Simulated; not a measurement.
# Re2O12Sr4Ti2, PBE +U: a self-consistent calculation at fixed positions

Program: an electronic-structure code (development build), plane waves with its own PAW datasets. The cell is a known structure type with other elements put in, at an estimated volume. It was generated, and needn't be a real material.

## Input

Lengths are in Å, energies in eV and positions fractional. Keys for the starting density, mixing and convergence are left out.

```yaml
crystal:
  lattice:
    - [5.51748494, 5.51748494, 0.0]
    - [-5.51748494, 5.51748494, 0.0]
    - [2.75874247, 2.75874247, -3.95887094]
  atoms:
    - { symbol: Re, position: [0.0, 0.5, 0.0] }
    - { symbol: Re, position: [0.5, 0.0, 0.0] }
    - { symbol: O, position: [0.257, 0.0, 0.486] }
    - { symbol: O, position: [0.757, 0.5, 0.486] }
    - { symbol: O, position: [0.243, 0.5, 0.514] }
    - { symbol: O, position: [0.743, 0.0, 0.514] }
    - { symbol: O, position: [0.2586, 0.9652, 0.0] }
    - { symbol: O, position: [0.7586, 0.4652, 0.0] }
    - { symbol: O, position: [0.0348, 0.2586, 0.0] }
    - { symbol: O, position: [0.5348, 0.7586, 0.0] }
    - { symbol: O, position: [0.2414, 0.5348, 0.0] }
    - { symbol: O, position: [0.7414, 0.0348, 0.0] }
    - { symbol: O, position: [0.4652, 0.2414, 0.0] }
    - { symbol: O, position: [0.9652, 0.7414, 0.0] }
    - { symbol: Sr, position: [0.0, 0.75, 0.5] }
    - { symbol: Sr, position: [0.5, 0.25, 0.5] }
    - { symbol: Sr, position: [0.0, 0.25, 0.5] }
    - { symbol: Sr, position: [0.5, 0.75, 0.5] }
    - { symbol: Ti, position: [0.0, 0.0, 0.0] }
    - { symbol: Ti, position: [0.5, 0.5, 0.0] }
kpoints:
  mp_grid: { grid: [3, 3, 5], shift: [0.0, 0.5, 0.0] }
magnetization:
  spin_polarized: true
scf:
  occupations: { method: fermi_dirac }
hamiltonian:
  pseudopotentials: { kind: paw }
  xc: pbe
  hubbard:
    projectors: all-electron-ortho-atomic
    sites: [{ species: Ti, l: d, u_eff: 6.56 }]
basis:
  ecutwfc: 420
```

## Result

- Free energy: -47732.8017 eV per cell, -2386.6401 eV per atom (its zero depends on the PAW datasets)
- Energy extrapolated to zero smearing: -47732.6823 eV per cell
- Valence electrons: 166
- k-points at the start of the run: 23 (the crystal's symmetry wasn't imposed)
- Spin: collinear
- Total spin moment of the cell: about 0.0 μB

Electrons near each atom are the smooth valence density's integral over a sphere (radii in Å: Re 1.40, O 0.95, Sr 1.40, Ti 1.40). The spheres may overlap, only waves up to 11 Å⁻¹ are summed, and the values aren't ionic charges. The spin moments are the program's own, from other spheres that don't overlap.

| Atom | Electrons | Spin moment, μB |
|---|---|---|
| Re 1 | 14.93 | -0.63 |
| Re 2 | 14.93 | 0.63 |
| O 3 | 5.80 | 0.03 |
| O 4 | 5.80 | -0.03 |
| O 5 | 5.80 | -0.03 |
| O 6 | 5.80 | 0.03 |
| O 7 | 5.81 | 0.03 |
| O 8 | 5.81 | -0.03 |
| O 9 | 5.82 | -0.03 |
| O 10 | 5.82 | 0.03 |
| O 11 | 5.81 | -0.03 |
| O 12 | 5.81 | 0.03 |
| O 13 | 5.82 | 0.03 |
| O 14 | 5.82 | -0.03 |
| Sr 15 | 8.09 | 0.00 |
| Sr 16 | 8.09 | 0.00 |
| Sr 17 | 8.09 | 0.00 |
| Sr 18 | 8.09 | 0.00 |
| Ti 19 | 11.45 | -0.70 |
| Ti 20 | 11.45 | 0.70 |

Long-wave Fourier components of the smooth valence density, as its integral over the cell times exp(-iG·r), in electrons:

| h k l | d, Å | Re | Im |
|---|---|---|---|
| 1 1 0 | 4.527 | -6.89 | 0.00 |
| 1 1 1 | 4.527 | -6.89 | 0.00 |
| 1 -1 0 | 4.527 | -6.90 | 0.00 |
| 1 -1 1 | 4.527 | -6.90 | 0.00 |
| 0 0 1 | 3.959 | 33.7 | 0.00 |
| 0 2 0 | 3.901 | 31.8 | 0.00 |
| 2 0 1 | 3.901 | 31.7 | 0.00 |
| 0 2 1 | 2.779 | 26.5 | 0.00 |
| 0 2 -1 | 2.779 | 26.6 | 0.00 |
| 2 0 0 | 2.779 | 26.4 | 0.00 |
| 2 0 2 | 2.779 | 26.4 | 0.00 |
| 2 2 1 | 2.759 | 31.3 | 0.00 |
| 2 -2 1 | 2.759 | 31.2 | 0.00 |
| 1 1 2 | 2.381 | -0.15 | 0.00 |

This state isn't known to be the ground state.
